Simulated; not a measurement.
# W2Br6, revPBE: a self-consistent calculation at fixed positions

Program: an electronic-structure code (development build), plane waves with its own PAW datasets. The cell is a known structure type with other elements put in, at an estimated volume. It was generated, and needn't be a real material.

## Input

Lengths are in Å, energies in eV and positions fractional. Keys for the starting density, mixing and convergence are left out.

```yaml
crystal:
  lattice:
    - [3.204625, 5.126242, 0.0]
    - [3.204625, -5.126242, 0.0]
    - [4.346191, 0.0, -6.30017]
  atoms:
    - { symbol: W, position: [0.1417, 0.8583, 0.0] }
    - { symbol: W, position: [0.8583, 0.1417, 0.0] }
    - { symbol: Br, position: [0.672, 0.332, 0.777] }
    - { symbol: Br, position: [0.668, 0.328, 0.223] }
    - { symbol: Br, position: [0.328, 0.668, 0.223] }
    - { symbol: Br, position: [0.332, 0.672, 0.777] }
    - { symbol: Br, position: [0.008, 0.008, 0.726] }
    - { symbol: Br, position: [0.992, 0.992, 0.274] }
kpoints:
  mp_grid: { grid: [4, 4, 3], shift: [0.0, 0.0, 0.5] }
magnetization:
  spin_polarized: false
scf:
  occupations: { method: fermi_dirac }
  lower_state_search: "off"
hamiltonian:
  pseudopotentials: { kind: paw }
  xc: revpbe
basis:
  ecutwfc: 420
```

## Result

- Free energy: -37515.5745 eV per cell, -4689.4468 eV per atom (its zero depends on the PAW datasets)
- Energy extrapolated to zero smearing: -37515.5064 eV per cell
- Valence electrons: 70
- k-points at the start of the run: 17
- Spin: not polarised

Electrons near each atom are the smooth valence density's integral over a sphere (radii in Å: W 1.40, Br 1.40). The spheres may overlap, only waves up to 11 Å⁻¹ are summed, and the values aren't ionic charges.

| Atom | Electrons |
|---|---|
| W 1 | 12.32 |
| W 2 | 12.32 |
| Br 3 | 6.16 |
| Br 4 | 6.16 |
| Br 5 | 6.16 |
| Br 6 | 6.16 |
| Br 7 | 6.20 |
| Br 8 | 6.20 |

Long-wave Fourier components of the smooth valence density, as its integral over the cell times exp(-iG·r), in electrons:

| h k l | d, Å | Re | Im |
|---|---|---|---|
| 0 0 1 | 6.300 | 25.8 | 0.00 |
| 0 1 1 | 5.237 | 11.0 | 0.00 |
| 1 0 1 | 5.237 | 11.0 | 0.00 |
| 1 -1 0 | 5.126 | -5.22 | 0.00 |
| 0 1 0 | 4.691 | 13.4 | 0.00 |
| 1 0 0 | 4.691 | 13.4 | 0.00 |
| 1 -1 1 | 3.976 | -6.44 | 0.00 |
| 1 -1 -1 | 3.976 | -6.44 | 0.00 |
| 0 1 2 | 3.583 | 10.4 | 0.00 |
| 1 0 2 | 3.583 | 10.4 | 0.00 |
| 1 1 1 | 3.153 | 17.6 | 0.00 |
| 0 0 2 | 3.150 | -2.12 | 0.00 |
| 0 1 -1 | 3.089 | 7.41 | 0.00 |
| 1 0 -1 | 3.089 | 7.41 | 0.00 |

This state isn't known to be the ground state.
